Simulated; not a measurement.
# RuCd2Er3O6, a composed functional: a self-consistent calculation at fixed positions

Program: an electronic-structure code (development build), plane waves with its own PAW datasets. The cell is a known structure type with other elements put in, then strained and with its atoms displaced. It was generated, and needn't be a real material.

## Input

Lengths are in Å, energies in eV and positions fractional. Keys for the starting density, mixing and convergence are left out.

```yaml
crystal:
  lattice:
    - [2.873873, 4.967694, -0.000185]
    - [2.874574, -4.9681, -0.000501]
    - [1.971026, -0.000312, -5.429541]
  atoms:
    - { symbol: Ru, position: [0.998631, 0.977692, 0.007392] }
    - { symbol: Cd, position: [0.661361, 0.32927, 0.002349] }
    - { symbol: Cd, position: [0.345626, 0.675644, 0.994583] }
    - { symbol: Er, position: [0.508551, 0.503665, 0.488503] }
    - { symbol: Er, position: [0.82161, 0.164735, 0.495922] }
    - { symbol: Er, position: [0.178177, 0.852758, 0.501969] }
    - { symbol: O, position: [0.65169, 0.932296, 0.213619] }
    - { symbol: O, position: [0.075277, 0.358801, 0.787746] }
    - { symbol: O, position: [0.369291, 0.085301, 0.785328] }
    - { symbol: O, position: [0.909644, 0.620452, 0.21465] }
    - { symbol: O, position: [0.767439, 0.77452, 0.809775] }
    - { symbol: O, position: [0.219483, 0.224431, 0.198607] }
kpoints:
  mp_grid: { grid: [4, 4, 4], shift: [0.0, 0.0, 0.0] }
magnetization:
  spin_polarized: false
scf:
  occupations: { method: fermi_dirac }
  lower_state_search: "off"
hamiltonian:
  pseudopotentials: { kind: paw }
  xc:
    exchange: { pbe: { weight: 1.0, kappa: 0.725, mu: 0.1779 } }
    correlation: pbesol
basis:
  ecutwfc: 420
```

## Result

- Free energy: -61840.5648 eV per cell, -5153.3804 eV per atom (its zero depends on the PAW datasets)
- Energy extrapolated to zero smearing: -61839.7558 eV per cell
- Valence electrons: 158
- k-points at the start of the run: 36
- Spin: not polarised

Electrons near each atom are the smooth valence density's integral over a sphere (radii in Å: Ru 1.40, Cd 1.40, Er 1.40, O 0.95). The spheres may overlap, only waves up to 11 Å⁻¹ are summed, and the values aren't ionic charges.

| Atom | Electrons |
|---|---|
| Ru 1 | 15.88 |
| Cd 2 | 18.85 |
| Cd 3 | 18.83 |
| Er 4 | 20.24 |
| Er 5 | 20.17 |
| Er 6 | 20.17 |
| O 7 | 5.69 |
| O 8 | 5.62 |
| O 9 | 5.69 |
| O 10 | 5.70 |
| O 11 | 5.69 |
| O 12 | 5.67 |

Long-wave Fourier components of the smooth valence density, as its integral over the cell times exp(-iG·r), in electrons:

| h k l | d, Å | Re | Im |
|---|---|---|---|
| 0 0 1 | 5.429 | 0.32 | -2.01 |
| 1 -1 0 | 4.968 | 2.40 | -2.71 |
| 0 1 0 | 4.747 | 3.09 | 0.29 |
| 1 0 0 | 4.747 | -3.67 | 2.44 |
| 0 1 1 | 4.263 | -2.60 | 3.23 |
| 1 0 1 | 4.262 | 2.48 | -0.27 |
| 1 -1 -1 | 3.665 | -0.78 | 2.05 |
| 1 -1 1 | 3.665 | -1.27 | -1.41 |
| 0 1 -1 | 3.138 | -5.04 | 1.58 |
| 1 0 -1 | 3.138 | -6.32 | 0.24 |
| 1 1 1 | 2.835 | -10.0 | 1.38 |
| 1 -2 0 | 2.824 | -8.32 | -4.67 |
| 2 -1 0 | 2.824 | -8.84 | -1.65 |
| 0 1 2 | 2.737 | -5.05 | -1.02 |

This state isn't known to be the ground state.
